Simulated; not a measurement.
# Fe6N2, a composed functional: a self-consistent calculation at fixed positions

Program: an electronic-structure code (development build), plane waves with its own PAW datasets. The cell is strained, with displaced atoms. It was generated, and needn't be a real material.

## Input

Lengths are in Å, energies in eV and positions fractional. Keys for the starting density, mixing and convergence are left out.

```yaml
crystal:
  lattice:
    - [4.897943, -0.017489, 0.015011]
    - [-2.464117, 3.985852, -0.006792]
    - [0.013986, 0.000767, 4.526414]
  atoms:
    - { symbol: Fe, position: [0.995716, 0.666261, 0.248724], spin: 4.0 }
    - { symbol: Fe, position: [0.331752, 0.314265, 0.248105], spin: 4.0 }
    - { symbol: Fe, position: [0.638576, 0.982768, 0.242495], spin: 4.0 }
    - { symbol: Fe, position: [0.316943, 0.954133, 0.744329], spin: 4.0 }
    - { symbol: Fe, position: [0.696046, 0.659394, 0.741829], spin: 4.0 }
    - { symbol: Fe, position: [0.017126, 0.336902, 0.752465], spin: 4.0 }
    - { symbol: "N", position: [0.330947, 0.644844, 0.500788] }
    - { symbol: "N", position: [0.645202, 0.308581, 0.970984] }
kpoints:
  mp_grid: { grid: [4, 5, 4], shift: [0.0, 0.5, 0.0] }
magnetization:
  spin_polarized: true
scf:
  occupations: { method: fermi_dirac, width: 0.0204 }
hamiltonian:
  pseudopotentials: { kind: paw }
  xc: { exchange: { rpw86: 0.39, b88: 0.61 }, correlation: lyp }
basis:
  ecutwfc: 420
```

## Result

- Free energy: -27744.4474 eV per cell, -3468.0559 eV per atom (its zero depends on the PAW datasets)
- Energy extrapolated to zero smearing: -27744.4415 eV per cell
- Valence electrons: 106
- k-points at the start of the run: 42
- Spin: collinear
- Total spin moment of the cell: about 12.4 μB

Electrons near each atom are the smooth valence density's integral over a sphere (radii in Å: Fe 1.40, N 1.02). The spheres may overlap, only waves up to 11 Å⁻¹ are summed, and the values aren't ionic charges. The spin moments are the program's own, from other spheres that don't overlap.

| Atom | Electrons | Spin moment, μB |
|---|---|---|
| Fe 1 | 15.81 | 2.27 |
| Fe 2 | 15.97 | 2.08 |
| Fe 3 | 16.05 | 2.00 |
| Fe 4 | 16.33 | 1.60 |
| Fe 5 | 16.04 | 1.90 |
| Fe 6 | 16.11 | 1.90 |
| N 7 | 5.19 | -0.06 |
| N 8 | 5.12 | -0.06 |

Long-wave Fourier components of the smooth valence density, as its integral over the cell times exp(-iG·r), in electrons:

| h k l | d, Å | Re | Im |
|---|---|---|---|
| 0 0 1 | 4.526 | -0.12 | 0.77 |
| 1 -1 0 | 4.184 | -5.53 | -2.96 |
| 1 0 0 | 4.157 | -2.78 | -2.42 |
| 0 1 0 | 3.977 | -3.76 | 3.71 |
| 1 -1 1 | 3.080 | -1.36 | -6.01 |
| 1 0 1 | 3.070 | -0.66 | 9.81 |
| 1 -1 -1 | 3.065 | -0.64 | -3.88 |
| 1 0 -1 | 3.053 | 0.30 | 1.48 |
| 0 1 1 | 2.988 | -0.83 | -8.85 |
| 0 1 -1 | 2.987 | 3.08 | -3.84 |
| 2 -1 0 | 2.449 | -16.2 | 1.86 |
| 1 -2 0 | 2.339 | -27.5 | 4.88 |
| 1 1 0 | 2.325 | -25.7 | -1.15 |
| 0 0 2 | 2.263 | -51.4 | -1.71 |

This state isn't known to be the ground state.
